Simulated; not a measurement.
# Ge2Ag4, PBE: a self-consistent calculation at fixed positions

Program: an electronic-structure code (development build), plane waves with its own PAW datasets. The system is an isolated atom, molecule or cluster in a periodic box.

## Input

Lengths are in Å, energies in eV and positions fractional. Keys for the starting density, mixing and convergence are left out.

```yaml
crystal:
  lattice:
    - [12.709716, 0.0, 0.0]
    - [0.0, 12.615893, 0.0]
    - [0.0, 0.0, 12.973744]
  atoms:
    - { symbol: Ge, position: [0.491265618, 0.456111193, 0.518322955] }
    - { symbol: Ag, position: [0.444056654, 0.658565255, 0.57579821] }
    - { symbol: Ag, position: [0.661085711, 0.539540632, 0.581547504] }
    - { symbol: Ag, position: [0.568122505, 0.341434745, 0.667377442] }
    - { symbol: Ag, position: [0.338914289, 0.452997036, 0.66798293] }
    - { symbol: Ge, position: [0.461980609, 0.374094005, 0.33201707] }
kpoints:
  mp_grid: { grid: [1, 1, 1], shift: [0.0, 0.0, 0.0] }
magnetization:
  spin_polarized: false
scf:
  occupations: { method: cold, width: 0.0319 }
  lower_state_search: "off"
hamiltonian:
  pseudopotentials: { kind: paw }
  xc: pbe
basis:
  ecutwfc: 420
```

## Result

- Free energy: -38943.4972 eV per cell, -6490.5829 eV per atom (its zero depends on the PAW datasets)
- Energy extrapolated to zero smearing: -38943.4872 eV per cell
- Valence electrons: 104
- k-points at the start of the run: 1
- Spin: not polarised

Electrons near each atom are the smooth valence density's integral over a sphere (radii in Å: Ge 1.40, Ag 1.40). The spheres may overlap, only waves up to 11 Å⁻¹ are summed, and the values aren't ionic charges.

| Atom | Electrons |
|---|---|
| Ge 1 | 12.78 |
| Ag 2 | 17.85 |
| Ag 3 | 17.91 |
| Ag 4 | 17.89 |
| Ag 5 | 17.85 |
| Ge 6 | 12.42 |

Long-wave Fourier components of the smooth valence density, as its integral over the cell times exp(-iG·r), in electrons:

| h k l | d, Å | Re | Im |
|---|---|---|---|
| 0 0 1 | 12.974 | -71.2 | 39.4 |
| 1 0 0 | 12.710 | -80.7 | -2.71 |
| 0 1 0 | 12.616 | -78.5 | -14.3 |
| 1 0 1 | 9.079 | 55.4 | -27.1 |
| 1 0 -1 | 9.079 | 56.4 | 23.7 |
| 0 1 1 | 9.045 | 55.5 | -28.8 |
| 0 1 -1 | 9.045 | 53.9 | 31.1 |
| 1 1 0 | 8.954 | 59.3 | 14.8 |
| 1 -1 0 | 8.954 | 57.6 | -10.7 |
| 1 1 1 | 7.369 | -43.1 | 22.8 |
| 1 1 -1 | 7.369 | -41.6 | -20.4 |
| 1 -1 1 | 7.369 | -42.8 | 18.2 |
| 1 -1 -1 | 7.369 | -38.0 | -9.28 |
| 0 0 2 | 6.487 | 7.29 | -50.4 |

This state isn't known to be the ground state.
